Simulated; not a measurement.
# CaOI3, r2SCAN: a self-consistent calculation at fixed positions

Program: an electronic-structure code (development build), plane waves with its own PAW datasets. The system is an isolated atom, molecule or cluster in a periodic box.

## Input

Lengths are in Å, energies in eV and positions fractional. Keys for the starting density, mixing and convergence are left out.

```yaml
crystal:
  lattice:
    - [15.007624, 0.0, 0.0]
    - [0.0, 15.007624, 0.0]
    - [0.0, 0.0, 15.007624]
  atoms:
    - { symbol: Ca, position: [0.5, 0.5, 0.5] }
    - { symbol: O, position: [0.585871302, 0.585871302, 0.585871302] }
    - { symbol: I, position: [0.621061924, 0.378938076, 0.378938076] }
    - { symbol: I, position: [0.378938076, 0.621061924, 0.378938076] }
    - { symbol: I, position: [0.378938076, 0.378938076, 0.621061924] }
kpoints:
  mp_grid: { grid: [1, 1, 1], shift: [0.0, 0.0, 0.0] }
magnetization:
  spin_polarized: true
scf:
  occupations: { method: fermi_dirac }
hamiltonian:
  pseudopotentials: { kind: paw }
  xc: r2scan
basis:
  ecutwfc: 500
```

## Result

- Free energy: -24972.4947 eV per cell, -4994.4989 eV per atom (its zero depends on the PAW datasets)
- Energy extrapolated to zero smearing: -24972.3184 eV per cell
- Valence electrons: 67
- k-points at the start of the run: 1 (the crystal's symmetry wasn't imposed)
- Spin: collinear
- Total spin moment of the cell: about 3.0 μB

Electrons near each atom are the smooth valence density's integral over a sphere (radii in Å: Ca 1.40, O 0.95, I 1.40). The spheres may overlap, only waves up to 11 Å⁻¹ are summed, and the values aren't ionic charges. The spin moments are the program's own, from other spheres that don't overlap.

| Atom | Electrons | Spin moment, μB |
|---|---|---|
| Ca 1 | 8.37 | -0.01 |
| O 2 | 5.26 | 1.24 |
| I 3 | 14.99 | 0.36 |
| I 4 | 14.99 | 0.37 |
| I 5 | 14.99 | 0.36 |

Long-wave Fourier components of the smooth valence density, as its integral over the cell times exp(-iG·r), in electrons:

| h k l | d, Å | Re | Im |
|---|---|---|---|
| 0 0 1 | 15.008 | -50.7 | -8.36 |
| 0 1 0 | 15.008 | -50.7 | -8.36 |
| 1 0 0 | 15.008 | -50.7 | -8.36 |
| 0 1 1 | 10.612 | 45.1 | 11.0 |
| 0 1 -1 | 10.612 | 32.9 | 0.01 |
| 1 0 1 | 10.612 | 45.1 | 11.0 |
| 1 0 -1 | 10.612 | 32.9 | 0.00 |
| 1 1 0 | 10.612 | 45.1 | 11.0 |
| 1 -1 0 | 10.612 | 32.9 | -0.01 |
| 1 1 1 | 8.665 | -42.9 | -27.0 |
| 1 1 -1 | 8.665 | -26.4 | 12.9 |
| 1 -1 1 | 8.665 | -26.4 | 12.9 |
| 1 -1 -1 | 8.665 | -26.4 | -12.9 |
| 0 0 2 | 7.504 | 13.6 | 10.3 |

This state isn't known to be the ground state.
